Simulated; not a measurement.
# Ga4YLiK2O, PBEsol: a self-consistent calculation at fixed positions

Program: an electronic-structure code (development build), plane waves with its own PAW datasets. The cell is a stack of two films. It was generated, and needn't be a real material.

## Input

Lengths are in Å, energies in eV and positions fractional. Keys for the starting density, mixing and convergence are left out.

```yaml
crystal:
  lattice:
    - [4.362112, 0.027349, 0.08716]
    - [0.041042, 6.601483, 0.133387]
    - [0.131456, 0.134057, 6.446332]
  atoms:
    - { symbol: Ga, position: [0.338708, 0.329276, 0.46297] }
    - { symbol: Ga, position: [0.335255, 0.785071, 0.461291] }
    - { symbol: Ga, position: [0.329268, 0.255198, 0.087817] }
    - { symbol: Ga, position: [0.334157, 0.861855, 0.088322] }
    - { symbol: "Y", position: [0.83309, 0.564636, 0.277144] }
    - { symbol: Li, position: [0.828198, 0.057811, 0.275335] }
    - { symbol: K, position: [0.950157, 0.09649, 0.814362] }
    - { symbol: K, position: [0.960971, 0.599944, 0.815725] }
    - { symbol: O, position: [0.450438, 0.854872, 0.807994] }
kpoints:
  mp_grid: { grid: [4, 3, 3], shift: [0.5, 0.5, 0.5] }
magnetization:
  spin_polarized: false
scf:
  occupations: { method: fermi_dirac, width: 0.0101 }
  lower_state_search: "off"
hamiltonian:
  pseudopotentials: { kind: paw }
  xc: pbesol
basis:
  ecutwfc: 420
```

## Result

- Free energy: -22563.1075 eV per cell, -2507.0119 eV per atom (its zero depends on the PAW datasets)
- Energy extrapolated to zero smearing: -22563.1063 eV per cell
- Valence electrons: 90
- k-points at the start of the run: 18
- Spin: not polarised

Electrons near each atom are the smooth valence density's integral over a sphere (radii in Å: Ga 1.40, Y 1.40, Li 1.40, K 1.40, O 0.95). The spheres may overlap, only waves up to 11 Å⁻¹ are summed, and the values aren't ionic charges.

| Atom | Electrons |
|---|---|
| Ga 1 | 11.97 |
| Ga 2 | 11.97 |
| Ga 3 | 12.05 |
| Ga 4 | 12.48 |
| Y 5 | 8.95 |
| Li 6 | 2.70 |
| K 7 | 7.98 |
| K 8 | 7.96 |
| O 9 | 5.56 |

Long-wave Fourier components of the smooth valence density, as its integral over the cell times exp(-iG·r), in electrons:

| h k l | d, Å | Re | Im |
|---|---|---|---|
| 0 1 0 | 6.597 | 1.92 | 5.63 |
| 0 0 1 | 6.439 | 3.29 | -10.1 |
| 0 1 1 | 4.704 | 7.71 | 3.09 |
| 0 1 -1 | 4.517 | 13.3 | -7.09 |
| 1 0 0 | 4.359 | -9.40 | -26.6 |
| 1 0 1 | 3.679 | -3.69 | 10.6 |
| 1 1 0 | 3.656 | -7.93 | -9.02 |
| 1 -1 0 | 3.618 | -5.14 | -4.86 |
| 1 0 -1 | 3.545 | 11.2 | -8.03 |
| 0 2 0 | 3.299 | -17.2 | 11.0 |
| 1 1 1 | 3.259 | -6.69 | -2.51 |
| 0 0 2 | 3.219 | 6.87 | 5.27 |
| 1 -1 1 | 3.169 | -11.2 | -8.45 |
| 1 -1 -1 | 3.140 | 6.07 | -2.75 |

This state isn't known to be the ground state.
